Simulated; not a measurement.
# Li2PbGeS4, a composed functional: a self-consistent calculation at fixed positions

Program: an electronic-structure code (development build), plane waves with its own PAW datasets. The cell is a known structure type with other elements put in, then strained and with its atoms displaced. It was generated, and needn't be a real material.

## Input

Lengths are in Å, energies in eV and positions fractional. Keys for the starting density, mixing and convergence are left out.

```yaml
crystal:
  lattice:
    - [-3.243528, 3.243207, 3.679972]
    - [3.415541, -3.618979, 4.137691]
    - [3.311025, 3.686476, -3.99396]
  atoms:
    - { symbol: Li, position: [0.73835, 0.25968, 0.495862] }
    - { symbol: Li, position: [0.251079, 0.742672, 0.492307] }
    - { symbol: Pb, position: [0.499002, 0.521615, 0.987448] }
    - { symbol: Ge, position: [0.015177, 0.982307, 0.009371] }
    - { symbol: S, position: [0.34531, 0.333987, 0.349344] }
    - { symbol: S, position: [0.628425, 0.056289, 0.989206] }
    - { symbol: S, position: [0.966706, 0.958926, 0.621624] }
    - { symbol: S, position: [0.0238, 0.628045, 0.984876] }
kpoints:
  mp_grid: { grid: [4, 4, 4], shift: [0.5, 0.5, 0.0] }
magnetization:
  spin_polarized: false
scf:
  occupations: { method: fermi_dirac, width: 0.0113 }
  lower_state_search: "off"
hamiltonian:
  pseudopotentials: { kind: paw }
  xc:
    exchange: { pbe: { weight: 1.0, kappa: 1.112, mu: 0.1542 } }
    correlation: lyp
basis:
  ecutwfc: 420
```

## Result

- Free energy: -20024.3454 eV per cell, -2503.0432 eV per atom (its zero depends on the PAW datasets)
- Energy extrapolated to zero smearing: -20024.3454 eV per cell
- Valence electrons: 58
- k-points at the start of the run: 32
- Spin: not polarised

Electrons near each atom are the smooth valence density's integral over a sphere (radii in Å: Li 1.40, Pb 1.40, Ge 1.40, S 1.32). The spheres may overlap, only waves up to 11 Å⁻¹ are summed, and the values aren't ionic charges.

| Atom | Electrons |
|---|---|
| Li 1 | 2.67 |
| Li 2 | 2.61 |
| Pb 3 | 11.75 |
| Ge 4 | 13.31 |
| S 5 | 5.45 |
| S 6 | 5.25 |
| S 7 | 5.27 |
| S 8 | 5.34 |

Long-wave Fourier components of the smooth valence density, as its integral over the cell times exp(-iG·r), in electrons:

| h k l | d, Å | Re | Im |
|---|---|---|---|
| 0 1 -1 | 5.425 | 4.98 | 2.50 |
| 0 1 0 | 5.204 | 4.21 | 1.67 |
| 1 0 -1 | 4.979 | 4.82 | -0.89 |
| 1 0 0 | 4.941 | 4.12 | -1.36 |
| 0 0 1 | 4.872 | 20.7 | 0.18 |
| 1 -1 0 | 4.762 | 18.5 | -2.37 |
| 1 1 -1 | 3.893 | 9.41 | -1.15 |
| 1 -1 1 | 3.453 | 12.2 | -1.60 |
| 1 -1 -1 | 3.360 | 12.6 | -0.35 |
| 0 2 -1 | 3.168 | 20.3 | -10.6 |
| 1 1 -2 | 3.093 | 20.5 | 7.12 |
| 1 1 0 | 2.993 | 19.2 | 7.47 |
| 0 1 -2 | 2.945 | 0.71 | 9.83 |
| 1 -2 1 | 2.939 | 0.18 | -1.49 |

This state isn't known to be the ground state.
